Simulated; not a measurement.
# Sb2Fe2Se6, a composed functional: a self-consistent calculation at fixed positions

Program: an electronic-structure code (development build), plane waves with its own PAW datasets. The cell is a known structure type with other elements put in, then strained and with its atoms displaced. It was generated, and needn't be a real material.

## Input

Lengths are in Å, energies in eV and positions fractional. Keys for the starting density, mixing and convergence are left out.

```yaml
crystal:
  lattice:
    - [3.935874, -0.029296, -0.016327]
    - [2.01328, -6.137074, 0.008717]
    - [0.037741, 0.025212, -8.940383]
  atoms:
    - { symbol: Sb, position: [0.766559, 0.463392, 0.746509] }
    - { symbol: Sb, position: [0.227539, 0.514875, 0.236853] }
    - { symbol: Fe, position: [0.026834, 0.00088, 0.987426] }
    - { symbol: Fe, position: [0.968629, 0.001587, 0.510806] }
    - { symbol: Se, position: [0.4064, 0.279033, 0.93414] }
    - { symbol: Se, position: [0.648433, 0.719873, 0.432026] }
    - { symbol: Se, position: [0.608924, 0.724476, 0.052113] }
    - { symbol: Se, position: [0.358501, 0.287068, 0.552422] }
    - { symbol: Se, position: [0.070777, 0.84833, 0.761522] }
    - { symbol: Se, position: [0.934683, 0.163174, 0.239253] }
kpoints:
  mp_grid: { grid: [5, 3, 2], shift: [0.0, 0.0, 0.5] }
magnetization:
  spin_polarized: false
scf:
  occupations: { method: fermi_dirac }
  lower_state_search: "off"
hamiltonian:
  pseudopotentials: { kind: paw }
  xc:
    exchange: { pbe: { weight: 1.0, kappa: 0.474, mu: 0.2406 } }
    correlation: pbesol
basis:
  ecutwfc: 420
```

## Result

- Free energy: -54834.5375 eV per cell, -5483.4538 eV per atom (its zero depends on the PAW datasets)
- Energy extrapolated to zero smearing: -54834.3692 eV per cell
- Valence electrons: 158
- k-points at the start of the run: 15
- Spin: not polarised

Electrons near each atom are the smooth valence density's integral over a sphere (radii in Å: Sb 1.40, Fe 1.40, Se 1.40). The spheres may overlap, only waves up to 11 Å⁻¹ are summed, and the values aren't ionic charges.

| Atom | Electrons |
|---|---|
| Sb 1 | 12.91 |
| Sb 2 | 12.89 |
| Fe 3 | 15.71 |
| Fe 4 | 15.40 |
| Se 5 | 14.97 |
| Se 6 | 14.90 |
| Se 7 | 14.94 |
| Se 8 | 14.94 |
| Se 9 | 15.07 |
| Se 10 | 14.95 |

Long-wave Fourier components of the smooth valence density, as its integral over the cell times exp(-iG·r), in electrons:

| h k l | d, Å | Re | Im |
|---|---|---|---|
| 0 0 1 | 8.940 | 3.04 | 2.12 |
| 0 1 0 | 6.122 | 8.88 | -2.30 |
| 0 1 -1 | 5.064 | 0.68 | -1.79 |
| 0 1 1 | 5.038 | 1.96 | 3.91 |
| 0 0 2 | 4.470 | 16.6 | 1.62 |
| 1 1 0 | 3.763 | 19.7 | 0.47 |
| 1 0 0 | 3.731 | 14.9 | 1.32 |
| 0 1 -2 | 3.620 | 27.5 | -0.46 |
| 0 1 2 | 3.600 | 21.6 | 3.66 |
| 1 1 1 | 3.476 | -1.75 | 1.01 |
| 1 1 -1 | 3.461 | 13.0 | -9.28 |
| 1 0 1 | 3.455 | -0.20 | -3.66 |
| 1 0 -1 | 3.431 | -4.91 | -5.18 |
| 0 2 0 | 3.061 | -9.55 | 3.91 |

This state isn't known to be the ground state.
